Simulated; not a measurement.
# Y4Na4O7, a composed functional: a self-consistent calculation at fixed positions

Program: an electronic-structure code (development build), plane waves with its own PAW datasets. The cell is a crystal's, with a point defect. It was generated, and needn't be a real material.

## Input

Lengths are in Å, energies in eV and positions fractional. Keys for the starting density, mixing and convergence are left out.

```yaml
crystal:
  lattice:
    - [-0.080416, 6.729085, 3.337702]
    - [4.800358, 0.034036, 3.2514]
    - [4.984392, -0.01645, -3.322977]
  atoms:
    - { symbol: "Y", position: [0.623609, 0.681863, 0.048584] }
    - { symbol: "Y", position: [0.380261, 0.321818, 0.952075] }
    - { symbol: Na, position: [0.135612, 0.425412, 0.307335] }
    - { symbol: Na, position: [0.869586, 0.544758, 0.700947] }
    - { symbol: "Y", position: [0.106436, 0.943117, 0.801724] }
    - { symbol: "Y", position: [0.904256, 0.051585, 0.201021] }
    - { symbol: O, position: [0.614419, 0.931233, 0.259782] }
    - { symbol: O, position: [0.383131, 0.071117, 0.737172] }
    - { symbol: O, position: [0.364764, 0.563758, 0.157028] }
    - { symbol: Na, position: [0.633964, 0.187111, 0.543902] }
    - { symbol: Na, position: [0.3714, 0.812229, 0.441514] }
    - { symbol: O, position: [0.141463, 0.163437, 0.036163] }
    - { symbol: O, position: [0.125716, 0.714773, 0.583794] }
    - { symbol: O, position: [0.886494, 0.804867, 0.987137] }
    - { symbol: O, position: [0.872556, 0.28132, 0.426436] }
kpoints:
  mp_grid: { grid: [3, 4, 4], shift: [0.5, 0.0, 0.0] }
magnetization:
  spin_polarized: false
scf:
  occupations: { method: fermi_dirac, width: 0.0644 }
  lower_state_search: "off"
hamiltonian:
  pseudopotentials: { kind: paw }
  xc: { exchange: { pbe: 0.36, slater: 0.64 }, correlation: pbesol }
basis:
  ecutwfc: 420
```

## Result

- Free energy: -24832.1300 eV per cell, -1655.4753 eV per atom (its zero depends on the PAW datasets)
- Energy extrapolated to zero smearing: -24832.1299 eV per cell
- Valence electrons: 122
- k-points at the start of the run: 26
- Spin: not polarised

Electrons near each atom are the smooth valence density's integral over a sphere (radii in Å: Y 1.40, Na 1.40, O 0.95). The spheres may overlap, only waves up to 11 Å⁻¹ are summed, and the values aren't ionic charges.

| Atom | Electrons |
|---|---|
| Y 1 | 9.05 |
| Y 2 | 9.15 |
| Na 3 | 8.52 |
| Na 4 | 8.44 |
| Y 5 | 9.17 |
| Y 6 | 9.08 |
| O 7 | 5.62 |
| O 8 | 5.62 |
| O 9 | 5.65 |
| Na 10 | 8.49 |
| Na 11 | 8.48 |
| O 12 | 5.65 |
| O 13 | 5.67 |
| O 14 | 5.63 |
| O 15 | 5.66 |

Long-wave Fourier components of the smooth valence density, as its integral over the cell times exp(-iG·r), in electrons:

| h k l | d, Å | Re | Im |
|---|---|---|---|
| 1 0 0 | 6.703 | 4.88 | -5.32 |
| 1 0 -1 | 5.144 | -5.33 | -6.29 |
| 0 0 1 | 5.106 | 3.99 | -5.63 |
| 1 1 0 | 5.009 | -0.46 | 1.09 |
| 0 1 0 | 4.958 | 6.96 | 1.43 |
| 0 1 1 | 4.889 | -1.22 | 5.34 |
| 1 1 1 | 3.958 | -5.73 | -1.83 |
| 1 -1 -1 | 3.943 | 4.13 | 3.51 |
| 2 0 -1 | 3.498 | 6.29 | 2.51 |
| 1 0 1 | 3.462 | 1.77 | 0.29 |
| 2 1 0 | 3.459 | 5.42 | -4.19 |
| 1 -1 0 | 3.410 | -1.56 | 3.16 |
| 2 0 0 | 3.352 | 1.51 | 4.54 |
| 1 1 -1 | 3.286 | -7.49 | 4.32 |

This state isn't known to be the ground state.
